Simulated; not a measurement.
# NaVSe2, a composed functional: a self-consistent calculation at fixed positions

Program: an electronic-structure code (development build), plane waves with its own PAW datasets. The cell is a known structure type with other elements put in, at an estimated volume. It was generated, and needn't be a real material.

## Input

Lengths are in Å, energies in eV and positions fractional. Keys for the starting density, mixing and convergence are left out.

```yaml
crystal:
  lattice:
    - [1.896356, 3.284578, 0.0]
    - [-1.896356, 3.284578, 0.0]
    - [0.0, -2.189719, 6.908715]
  atoms:
    - { symbol: Na, position: [0.5, 0.5, 0.5], spin: 0.0 }
    - { symbol: V, position: [0.0, 0.0, 0.0], spin: 2.0 }
    - { symbol: Se, position: [0.2656, 0.2656, 0.7968], spin: 0.0 }
    - { symbol: Se, position: [0.7344, 0.7344, 0.2032], spin: 0.0 }
kpoints:
  mp_grid: { grid: [6, 6, 3], shift: [0, 0, 0] }
magnetization:
  spin_polarized: true
scf:
  occupations: { method: fermi_dirac }
hamiltonian:
  pseudopotentials: { kind: paw }
  xc:
    exchange: pbe
    correlation: pbe
    exx: [{ coeff: 0.351, omega: 0.931 }, { coeff: 0.085 }]
basis:
  ecutwfc: 420
```

## Result

- Free energy: -15343.7876 eV per cell, -3835.9469 eV per atom (its zero depends on the PAW datasets)
- Energy extrapolated to zero smearing: -15343.7874 eV per cell
- Valence electrons: 54
- k-points at the start of the run: 34
- Spin: collinear
- Total spin moment of the cell: about 2.0 μB

Electrons near each atom are the smooth valence density's integral over a sphere (radii in Å: Na 1.40, V 1.40, Se 1.40). The spheres may overlap, only waves up to 11 Å⁻¹ are summed, and the values aren't ionic charges. The spin moments are the program's own, from other spheres that don't overlap.

| Atom | Electrons | Spin moment, μB |
|---|---|---|
| Na 1 | 8.26 | 0.00 |
| V 2 | 11.93 | 1.89 |
| Se 3 | 15.20 | -0.05 |
| Se 4 | 15.20 | -0.05 |

Long-wave Fourier components of the smooth valence density, as its integral over the cell times exp(-iG·r), in electrons:

| h k l | d, Å | Re | Im |
|---|---|---|---|
| 0 0 1 | 6.909 | 12.0 | 0.00 |
| 0 0 2 | 3.454 | -3.77 | 0.00 |
| 1 0 0 | 3.244 | -0.42 | 0.00 |
| 0 1 0 | 3.244 | -0.42 | 0.00 |
| 1 1 -1 | 3.244 | -0.42 | 0.00 |
| 1 0 -1 | 3.131 | -6.80 | 0.00 |
| 0 1 -1 | 3.131 | -6.80 | 0.00 |
| 1 1 0 | 3.131 | -6.80 | 0.00 |
| 0 1 1 | 2.774 | 33.3 | 0.00 |
| 1 0 1 | 2.774 | 33.3 | 0.00 |
| 1 1 -2 | 2.774 | 33.3 | 0.00 |
| 0 1 -2 | 2.574 | -8.06 | 0.00 |
| 1 0 -2 | 2.574 | -8.06 | 0.00 |
| 1 1 1 | 2.574 | -8.06 | 0.00 |

This state isn't known to be the ground state.
